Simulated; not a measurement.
# O6W2, LDA with spin-orbit coupling: a self-consistent calculation at fixed positions

Program: an electronic-structure code (development build), plane waves with its own PAW datasets. The cell is strained, with displaced atoms. It was generated, and needn't be a real material.

## Input

Lengths are in Å, energies in eV and positions fractional. Keys for the starting density, mixing and convergence are left out.

```yaml
crystal:
  lattice:
    - [5.55203605, -0.0563092, 0.03092534]
    - [-0.0563092, 5.58792836, 0.00373893]
    - [0.02083761, 0.00251931, 3.7030111]
  atoms:
    - { symbol: O, position: [0.24382058, 0.25294281, 0.4819914] }
    - { symbol: O, position: [0.74628024, 0.75311445, 0.51278614] }
    - { symbol: W, position: [0.25045223, 0.24392033, 0.92438486] }
    - { symbol: W, position: [0.74040736, 0.75669253, 0.07586892] }
    - { symbol: O, position: [0.98801186, 0.00506445, 0.98193042] }
    - { symbol: O, position: [0.51075252, 0.00589342, 0.99318973] }
    - { symbol: O, position: [0.49788567, 0.49429203, 0.00527429] }
    - { symbol: O, position: [0.00050396, 0.49452205, 0.00978544] }
kpoints:
  mp_grid: { grid: [3, 3, 5], shift: [0.5, 0.0, 0.5] }
magnetization:
  noncollinear: true
  spin_orbit: true
scf:
  occupations: { method: fermi_dirac }
hamiltonian:
  pseudopotentials: { kind: paw_fr }
  xc: lda
basis:
  ecutwfc: 420
```

## Result

- Free energy: -23638.5212 eV per cell, -2954.8151 eV per atom (its zero depends on the PAW datasets)
- Energy extrapolated to zero smearing: -23638.5188 eV per cell
- Valence electrons: 64
- k-points at the start of the run: 23
- Spin: spinor wavefunctions, with every site's spin moment under 0.01 μB

Electrons near each atom are the smooth valence density's integral over a sphere (radii in Å: O 0.95, W 1.40). The spheres may overlap, only waves up to 11 Å⁻¹ are summed, and the values aren't ionic charges.

| Atom | Electrons |
|---|---|
| O 1 | 5.96 |
| O 2 | 5.99 |
| W 3 | 13.65 |
| W 4 | 13.73 |
| O 5 | 5.70 |
| O 6 | 5.69 |
| O 7 | 5.68 |
| O 8 | 5.60 |

Long-wave Fourier components of the smooth valence density, as its integral over the cell times exp(-iG·r), in electrons:

| h k l | d, Å | Re | Im |
|---|---|---|---|
| 0 1 0 | 5.587 | 0.84 | -0.79 |
| 1 0 0 | 5.551 | -0.57 | 0.69 |
| 1 -1 0 | 3.978 | 28.1 | 1.87 |
| 1 1 0 | 3.899 | -27.8 | 0.25 |
| 0 0 1 | 3.703 | 25.3 | 0.13 |
| 1 0 1 | 3.096 | 5.35 | 0.90 |
| 0 1 1 | 3.089 | 6.41 | 0.50 |
| 0 1 -1 | 3.084 | -5.40 | -1.76 |
| 1 0 -1 | 3.064 | -6.31 | 0.17 |
| 0 2 0 | 2.793 | -4.58 | 0.41 |
| 2 0 0 | 2.776 | -4.57 | -1.14 |
| 1 -1 1 | 2.720 | 3.29 | 0.85 |
| 1 -1 -1 | 2.701 | 2.49 | 0.31 |
| 1 1 1 | 2.697 | -2.87 | 1.04 |

This state isn't known to be the ground state.
